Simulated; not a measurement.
# Ti2Se4, a composed functional: a self-consistent calculation at fixed positions

Program: an electronic-structure code (development build), plane waves with its own PAW datasets. The cell is a slab in vacuum. It was generated, and needn't be a real material.

## Input

Lengths are in Å, energies in eV and positions fractional. Keys for the starting density, mixing and convergence are left out.

```yaml
crystal:
  lattice:
    - [3.42831, 0.0, 0.0]
    - [-0.320763, 6.050402, 0.0]
    - [0.0, 0.0, 21.62323775]
  atoms:
    - { symbol: Ti, position: [0.775935, 0.965675, 0.4509241], spin: 1.0 }
    - { symbol: Ti, position: [0.303582, 0.0102, 0.58283638], spin: -1.0 }
    - { symbol: Se, position: [0.321675, 0.278835, 0.47837473], spin: 0.0 }
    - { symbol: Se, position: [0.68022, 0.288056, 0.60690438], spin: 0.0 }
    - { symbol: Se, position: [0.253474, 0.751987, 0.39309562], spin: 0.0 }
    - { symbol: Se, position: [0.742239, 0.711393, 0.52767875], spin: 0.0 }
kpoints:
  mp_grid: { grid: [5, 3, 1], shift: [0.0, 0.0, 0.0] }
magnetization:
  spin_polarized: true
scf:
  occupations: { method: fermi_dirac, width: 0.0781 }
hamiltonian:
  pseudopotentials: { kind: paw }
  xc: { exchange: r2scan, correlation: pbe }
efield:
  axis: 3
  dipole_correction: true
basis:
  ecutwfc: 500
```

## Result

- Free energy: -26923.0814 eV per cell, -4487.1802 eV per atom (its zero depends on the PAW datasets)
- Energy extrapolated to zero smearing: -26923.0622 eV per cell
- Valence electrons: 88
- k-points at the start of the run: 8
- Spin: collinear
- Total spin moment of the cell: about -0.1 μB

Electrons near each atom are the smooth valence density's integral over a sphere (radii in Å: Ti 1.40, Se 1.40). The spheres may overlap, only waves up to 11 Å⁻¹ are summed, and the values aren't ionic charges. The spin moments are the program's own, from other spheres that don't overlap.

| Atom | Electrons | Spin moment, μB |
|---|---|---|
| Ti 1 | 11.04 | -0.01 |
| Ti 2 | 10.93 | -0.09 |
| Se 3 | 15.02 | 0.01 |
| Se 4 | 15.22 | 0.01 |
| Se 5 | 15.04 | 0.01 |
| Se 6 | 15.17 | 0.01 |

Long-wave Fourier components of the smooth valence density, as its integral over the cell times exp(-iG·r), in electrons:

| h k l | d, Å | Re | Im |
|---|---|---|---|
| 0 0 1 | 21.623 | -77.7 | 2.84 |
| 0 0 2 | 10.812 | 51.5 | -4.30 |
| 0 0 3 | 7.208 | -20.3 | 3.66 |
| 0 1 0 | 6.050 | 10.9 | 1.69 |
| 0 1 1 | 5.827 | 4.59 | -2.02 |
| 0 1 -1 | 5.827 | -24.2 | -1.06 |
| 0 0 4 | 5.406 | -3.87 | -1.09 |
| 0 1 2 | 5.280 | -13.9 | 2.06 |
| 0 1 -2 | 5.280 | 27.1 | 0.10 |
| 0 1 3 | 4.634 | 12.5 | -1.96 |
| 0 1 -3 | 4.634 | -16.5 | 1.26 |
| 0 0 5 | 4.325 | 14.4 | -2.53 |
| 0 1 4 | 4.031 | -1.90 | 1.97 |
| 0 1 -4 | 4.031 | -4.18 | -3.09 |

This state isn't known to be the ground state.
